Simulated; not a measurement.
# La4Gd4Ge3Si, PBE: a self-consistent calculation at fixed positions

Program: an electronic-structure code (development build), plane waves with its own PAW datasets. The cell is a crystal's, with a point defect. It was generated, and needn't be a real material.

## Input

Lengths are in Å, energies in eV and positions fractional. Keys for the starting density, mixing and convergence are left out.

```yaml
crystal:
  lattice:
    - [7.863441, 0.014303, 0.009703]
    - [0.008916, 4.872156, -0.002918]
    - [0.010148, -0.004895, 8.177366]
  atoms:
    - { symbol: La, position: [0.347288, 0.253017, 0.436722] }
    - { symbol: La, position: [0.156638, 0.756273, 0.936047] }
    - { symbol: La, position: [0.845418, 0.247309, 0.059609] }
    - { symbol: La, position: [0.653456, 0.748369, 0.564352] }
    - { symbol: Gd, position: [0.005401, 0.256711, 0.695734] }
    - { symbol: Gd, position: [0.492293, 0.745129, 0.187477] }
    - { symbol: Gd, position: [0.505838, 0.248854, 0.810821] }
    - { symbol: Gd, position: [0.99267, 0.750622, 0.306447] }
    - { symbol: Ge, position: [0.211394, 0.248302, 0.106036] }
    - { symbol: Ge, position: [0.300631, 0.753463, 0.608957] }
    - { symbol: Si, position: [0.70427, 0.250202, 0.389478] }
    - { symbol: Ge, position: [0.792634, 0.761673, 0.895963] }
kpoints:
  mp_grid: { grid: [3, 4, 3], shift: [0.0, 0.0, 0.5] }
magnetization:
  spin_polarized: false
scf:
  occupations: { method: fermi_dirac }
  lower_state_search: "off"
hamiltonian:
  pseudopotentials: { kind: paw }
  xc: pbe
basis:
  ecutwfc: 420
```

## Result

- Free energy: -75826.4378 eV per cell, -6318.8698 eV per atom (its zero depends on the PAW datasets)
- Energy extrapolated to zero smearing: -75824.6778 eV per cell
- Valence electrons: 162
- k-points at the start of the run: 19
- Spin: not polarised

Electrons near each atom are the smooth valence density's integral over a sphere (radii in Å: La 1.40, Gd 1.40, Ge 1.40, Si 1.40). The spheres may overlap, only waves up to 11 Å⁻¹ are summed, and the values aren't ionic charges.

| Atom | Electrons |
|---|---|
| La 1 | 8.46 |
| La 2 | 8.47 |
| La 3 | 8.48 |
| La 4 | 8.47 |
| Gd 5 | 15.88 |
| Gd 6 | 15.87 |
| Gd 7 | 15.87 |
| Gd 8 | 15.87 |
| Ge 9 | 13.12 |
| Ge 10 | 13.13 |
| Si 11 | 3.36 |
| Ge 12 | 13.14 |

Long-wave Fourier components of the smooth valence density, as its integral over the cell times exp(-iG·r), in electrons:

| h k l | d, Å | Re | Im |
|---|---|---|---|
| 0 0 1 | 8.177 | 9.32 | 6.47 |
| 1 0 0 | 7.863 | 1.31 | -9.36 |
| 1 0 1 | 5.675 | -1.71 | 5.22 |
| 1 0 -1 | 5.661 | 9.61 | 8.62 |
| 0 1 0 | 4.872 | 0.59 | 9.37 |
| 0 1 -1 | 4.188 | -15.9 | -7.76 |
| 0 1 1 | 4.183 | 18.1 | -6.63 |
| 1 1 0 | 4.148 | -8.63 | -2.28 |
| 1 -1 0 | 4.135 | 9.20 | 3.12 |
| 0 0 2 | 4.089 | -13.0 | -8.81 |
| 2 0 0 | 3.932 | 12.3 | 6.71 |
| 1 1 1 | 3.700 | -8.59 | 7.42 |
| 1 1 -1 | 3.699 | -7.31 | -2.15 |
| 1 -1 1 | 3.693 | 9.29 | -8.04 |

This state isn't known to be the ground state.
